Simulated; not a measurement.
# Cu2Br2S2, r2SCAN with spin-orbit coupling: a self-consistent calculation at fixed positions

Program: an electronic-structure code (development build), plane waves with its own PAW datasets. The cell is a known structure type with other elements put in, at an estimated volume. It was generated, and needn't be a real material.

## Input

Lengths are in Å, energies in eV and positions fractional. Keys for the starting density, mixing and convergence are left out.

```yaml
crystal:
  lattice:
    - [2.066685, 3.579601, 0.0]
    - [-2.066685, 3.579601, 0.0]
    - [0.0, 0.0, 9.221309]
  atoms:
    - { symbol: Cu, position: [0.3333, 0.3334, 0.75] }
    - { symbol: Cu, position: [0.6666, 0.6667, 0.25] }
    - { symbol: Br, position: [0.0, 0.0, 0.0] }
    - { symbol: Br, position: [0.0, 0.0, 0.5] }
    - { symbol: S, position: [0.3333, 0.3334, 0.25] }
    - { symbol: S, position: [0.6666, 0.6667, 0.75] }
kpoints:
  mp_grid: { grid: [5, 5, 2], shift: [0.0, 0.0, 0.0] }
magnetization:
  noncollinear: true
  spin_orbit: true
scf:
  occupations: { method: fermi_dirac }
hamiltonian:
  pseudopotentials: { kind: paw_fr }
  xc: r2scan
basis:
  ecutwfc: 500
```

## Result

- Free energy: -20647.2931 eV per cell, -3441.2155 eV per atom (its zero depends on the PAW datasets)
- Energy extrapolated to zero smearing: -20647.1649 eV per cell
- Valence electrons: 64
- k-points at the start of the run: 18
- Spin: spinor wavefunctions, with every site's spin moment under 0.01 μB

Electrons near each atom are the smooth valence density's integral over a sphere (radii in Å: Cu 1.40, Br 1.40, S 1.32). The spheres may overlap, only waves up to 11 Å⁻¹ are summed, and the values aren't ionic charges.

| Atom | Electrons |
|---|---|
| Cu 1 | 18.24 |
| Cu 2 | 18.24 |
| Br 3 | 5.92 |
| Br 4 | 5.92 |
| S 5 | 5.10 |
| S 6 | 5.10 |

Long-wave Fourier components of the smooth valence density, as its integral over the cell times exp(-iG·r), in electrons:

| h k l | d, Å | Re | Im |
|---|---|---|---|
| 0 0 2 | 4.611 | -32.0 | 0.00 |
| 0 1 0 | 3.580 | -11.4 | 0.01 |
| 1 0 0 | 3.580 | -11.4 | -0.01 |
| 1 1 0 | 3.580 | -11.3 | 0.00 |
| 0 1 1 | 3.337 | 21.0 | -0.01 |
| 0 1 -1 | 3.337 | -21.0 | 0.01 |
| 1 0 1 | 3.337 | 21.0 | 0.01 |
| 1 0 -1 | 3.337 | -21.0 | -0.01 |
| 1 1 1 | 3.337 | -21.0 | 0.00 |
| 1 1 -1 | 3.337 | 21.0 | 0.00 |
| 0 1 2 | 2.828 | 21.4 | -0.01 |
| 0 1 -2 | 2.828 | 21.4 | -0.01 |
| 1 0 2 | 2.828 | 21.4 | 0.01 |
| 1 0 -2 | 2.828 | 21.4 | 0.01 |

A later search on this cell and these settings reached a state 20 meV per atom lower, so the state above isn't the ground state.
